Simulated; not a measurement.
# La2Ca2O6, a composed functional: a self-consistent calculation at fixed positions

Program: an electronic-structure code (development build), plane waves with its own PAW datasets. The cell is disordered. It was generated, and needn't be a real material.

## Input

Lengths are in Å, energies in eV and positions fractional. Keys for the starting density, mixing and convergence are left out.

```yaml
crystal:
  lattice:
    - [4.292146, 0.009621, -0.187346]
    - [-0.288707, 5.944455, -0.611223]
    - [0.454178, -0.957812, 5.724556]
  atoms:
    - { symbol: La, position: [0.413116, 0.070399, 0.036275] }
    - { symbol: La, position: [0.025925, 0.057813, 0.547978] }
    - { symbol: Ca, position: [0.146912, 0.532767, 0.436684] }
    - { symbol: Ca, position: [0.896367, 0.692541, 0.036249] }
    - { symbol: O, position: [0.875618, 0.335367, 0.10908] }
    - { symbol: O, position: [0.443024, 0.65785, 0.769276] }
    - { symbol: O, position: [0.651607, 0.684156, 0.448677] }
    - { symbol: O, position: [0.432804, 0.797311, 0.28852] }
    - { symbol: O, position: [0.70399, 0.334673, 0.839885] }
    - { symbol: O, position: [0.45362, 0.495159, 0.102569] }
kpoints:
  mp_grid: { grid: [4, 3, 3], shift: [0.0, 0.0, 0.5] }
magnetization:
  spin_polarized: false
scf:
  occupations: { method: cold, width: 0.0141 }
  lower_state_search: "off"
hamiltonian:
  pseudopotentials: { kind: paw }
  xc: { exchange: { rpbe: 0.84, b88: 0.16 }, correlation: pbe }
basis:
  ecutwfc: 420
```

## Result

- Free energy: -19572.9528 eV per cell, -1957.2953 eV per atom (its zero depends on the PAW datasets)
- Energy extrapolated to zero smearing: -19572.9526 eV per cell
- Valence electrons: 78
- k-points at the start of the run: 19
- Spin: not polarised

Electrons near each atom are the smooth valence density's integral over a sphere (radii in Å: La 1.40, Ca 1.40, O 0.95). The spheres may overlap, only waves up to 11 Å⁻¹ are summed, and the values aren't ionic charges.

| Atom | Electrons |
|---|---|
| La 1 | 8.41 |
| La 2 | 8.36 |
| Ca 3 | 8.88 |
| Ca 4 | 8.76 |
| O 5 | 5.57 |
| O 6 | 5.51 |
| O 7 | 5.55 |
| O 8 | 5.62 |
| O 9 | 5.54 |
| O 10 | 5.56 |

Long-wave Fourier components of the smooth valence density, as its integral over the cell times exp(-iG·r), in electrons:

| h k l | d, Å | Re | Im |
|---|---|---|---|
| 0 1 0 | 5.761 | -11.2 | 8.40 |
| 0 0 1 | 5.608 | 6.50 | -8.20 |
| 0 1 -1 | 4.692 | -7.38 | -9.45 |
| 1 0 0 | 4.291 | -4.62 | 1.62 |
| 0 1 1 | 3.571 | 1.86 | -3.92 |
| 1 -1 0 | 3.498 | -1.51 | 3.17 |
| 1 0 1 | 3.449 | -9.18 | 6.67 |
| 1 1 0 | 3.388 | 3.88 | -9.96 |
| 1 0 -1 | 3.368 | -2.92 | 7.28 |
| 1 -1 1 | 3.245 | -3.51 | -11.5 |
| 1 1 -1 | 3.094 | -0.48 | -7.31 |
| 0 2 -1 | 2.895 | -8.10 | 6.39 |
| 0 2 0 | 2.881 | -1.84 | -8.20 |
| 0 1 -2 | 2.836 | 5.00 | 2.86 |

This state isn't known to be the ground state.
